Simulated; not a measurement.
# Bi2Cm2, a composed functional: a self-consistent calculation at fixed positions

Program: an electronic-structure code (development build), plane waves with its own PAW datasets. The cell is strained, with displaced atoms. It was generated, and needn't be a real material.

## Input

Lengths are in Å, energies in eV and positions fractional. Keys for the starting density, mixing and convergence are left out.

```yaml
crystal:
  lattice:
    - [-3.232546, 6.422131, 3.207705]
    - [3.202336, -0.011457, 3.200409]
    - [3.195101, 3.194454, -0.004222]
  atoms:
    - { symbol: Bi, position: [0.99549, 0.033297, 0.996886] }
    - { symbol: Bi, position: [0.508658, 0.519499, 0.993078] }
    - { symbol: Cm, position: [0.248602, 0.777106, 0.498441], spin: 7.0 }
    - { symbol: Cm, position: [0.734151, 0.227263, 0.532794], spin: 7.0 }
kpoints:
  mp_grid: { grid: [1, 3, 3], shift: [0, 0, 0] }
magnetization:
  spin_polarized: true
scf:
  occupations: { method: fermi_dirac }
hamiltonian:
  pseudopotentials: { kind: paw }
  xc: { exchange: pbe, correlation: pbe, exx: { coeff: 0.4, omega: 0.29 } }
basis:
  ecutwfc: 420
```

## Result

The hybrid ran on the mesh above. Its free energy and density were then corrected to a 3×5×5 mesh, by adding the change that a PBE run showed between the two meshes.

- Free energy: -57190.9347 eV per cell, -14297.7337 eV per atom (its zero depends on the PAW datasets)
- Valence electrons: 66
- k-points at the start of the run: 5
- Spin: collinear
- Total spin moment of the cell: about 14.4 μB

Electrons near each atom are the smooth valence density's integral over a sphere (radii in Å: Bi 1.40, Cm 1.40). The spheres may overlap, only waves up to 11 Å⁻¹ are summed, and the values aren't ionic charges. The spin moments are the program's own, from other spheres that don't overlap.

| Atom | Electrons | Spin moment, μB |
|---|---|---|
| Bi 1 | 13.09 | -0.17 |
| Bi 2 | 13.15 | -0.14 |
| Cm 3 | 15.18 | 6.99 |
| Cm 4 | 15.24 | 6.91 |

Long-wave Fourier components of the smooth valence density, as its integral over the cell times exp(-iG·r), in electrons:

| h k l | d, Å | Re | Im |
|---|---|---|---|
| 1 0 0 | 7.425 | -1.40 | 1.04 |
| 0 1 0 | 3.865 | 3.54 | -0.93 |
| 1 0 1 | 3.860 | -1.50 | 0.64 |
| 0 1 1 | 3.857 | -1.29 | -0.95 |
| 2 0 0 | 3.713 | -3.16 | -2.99 |
| 1 -1 0 | 3.707 | -3.48 | 1.43 |
| 0 0 1 | 3.696 | -3.09 | 2.85 |
| 1 1 1 | 3.689 | -3.43 | -1.56 |
| 1 -1 -1 | 3.206 | 36.7 | 5.38 |
| 2 0 1 | 3.206 | 37.2 | 0.30 |
| 1 1 0 | 3.204 | 36.5 | -2.25 |
| 2 -1 0 | 2.950 | -1.51 | 1.78 |
| 1 0 -1 | 2.942 | 2.85 | 1.25 |
| 2 1 1 | 2.937 | 2.67 | 0.40 |

This state isn't known to be the ground state. An open f shell has many self-consistent states, and a run often ends in a higher one.
